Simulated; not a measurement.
# Bi2F6, r2SCAN: a self-consistent calculation at fixed positions

Program: an electronic-structure code (development build), plane waves with its own PAW datasets. The cell is a known structure type with other elements put in, at an estimated volume. It was generated, and needn't be a real material.

## Input

Lengths are in Å, energies in eV and positions fractional. Keys for the starting density, mixing and convergence are left out.

```yaml
crystal:
  lattice:
    - [2.071223, 3.587461, 0.0]
    - [-2.071223, 3.587461, 0.0]
    - [0.0, 0.0, 7.344155]
  atoms:
    - { symbol: Bi, position: [0.33333, 0.33334, 0.25] }
    - { symbol: Bi, position: [0.66666, 0.66667, 0.75] }
    - { symbol: F, position: [0.0, 0.0, 0.25] }
    - { symbol: F, position: [0.0, 0.0, 0.75] }
    - { symbol: F, position: [0.33333, 0.33334, 0.57] }
    - { symbol: F, position: [0.66666, 0.66667, 0.07] }
    - { symbol: F, position: [0.33333, 0.33334, 0.93] }
    - { symbol: F, position: [0.66667, 0.66667, 0.43] }
kpoints:
  mp_grid: { grid: [5, 5, 3], shift: [0.0, 0.0, 0.0] }
magnetization:
  spin_polarized: false
scf:
  occupations: { method: gaussian, width: 0.0121 }
  lower_state_search: "off"
hamiltonian:
  pseudopotentials: { kind: paw }
  xc: r2scan
basis:
  ecutwfc: 500
```

## Result

- Free energy: -29683.6450 eV per cell, -3710.4556 eV per atom (its zero depends on the PAW datasets)
- Energy extrapolated to zero smearing: -29683.6450 eV per cell
- Valence electrons: 72
- k-points at the start of the run: 10
- Spin: not polarised

Electrons near each atom are the smooth valence density's integral over a sphere (radii in Å: Bi 1.40, F 0.96). The spheres may overlap, only waves up to 11 Å⁻¹ are summed, and the values aren't ionic charges.

| Atom | Electrons |
|---|---|
| Bi 1 | 12.31 |
| Bi 2 | 12.31 |
| F 3 | 6.73 |
| F 4 | 6.73 |
| F 5 | 6.72 |
| F 6 | 6.72 |
| F 7 | 6.72 |
| F 8 | 6.72 |

Long-wave Fourier components of the smooth valence density, as its integral over the cell times exp(-iG·r), in electrons:

| h k l | d, Å | Re | Im |
|---|---|---|---|
| 0 0 2 | 3.672 | -15.0 | 0.00 |
| 1 1 0 | 3.587 | -9.12 | 0.00 |
| 0 1 0 | 3.587 | -9.12 | 0.00 |
| 1 0 0 | 3.587 | -9.12 | 0.00 |
| 1 1 1 | 3.223 | 5.98 | 0.00 |
| 1 1 -1 | 3.223 | -5.98 | 0.00 |
| 0 1 1 | 3.223 | -5.98 | 0.00 |
| 0 1 -1 | 3.223 | 5.98 | 0.00 |
| 1 0 1 | 3.223 | -5.98 | 0.00 |
| 1 0 -1 | 3.223 | 5.98 | 0.00 |
| 0 1 2 | 2.566 | -9.82 | 0.00 |
| 0 1 -2 | 2.566 | -9.82 | 0.00 |
| 1 0 2 | 2.566 | -9.82 | 0.00 |
| 1 0 -2 | 2.566 | -9.82 | 0.00 |

This state isn't known to be the ground state.
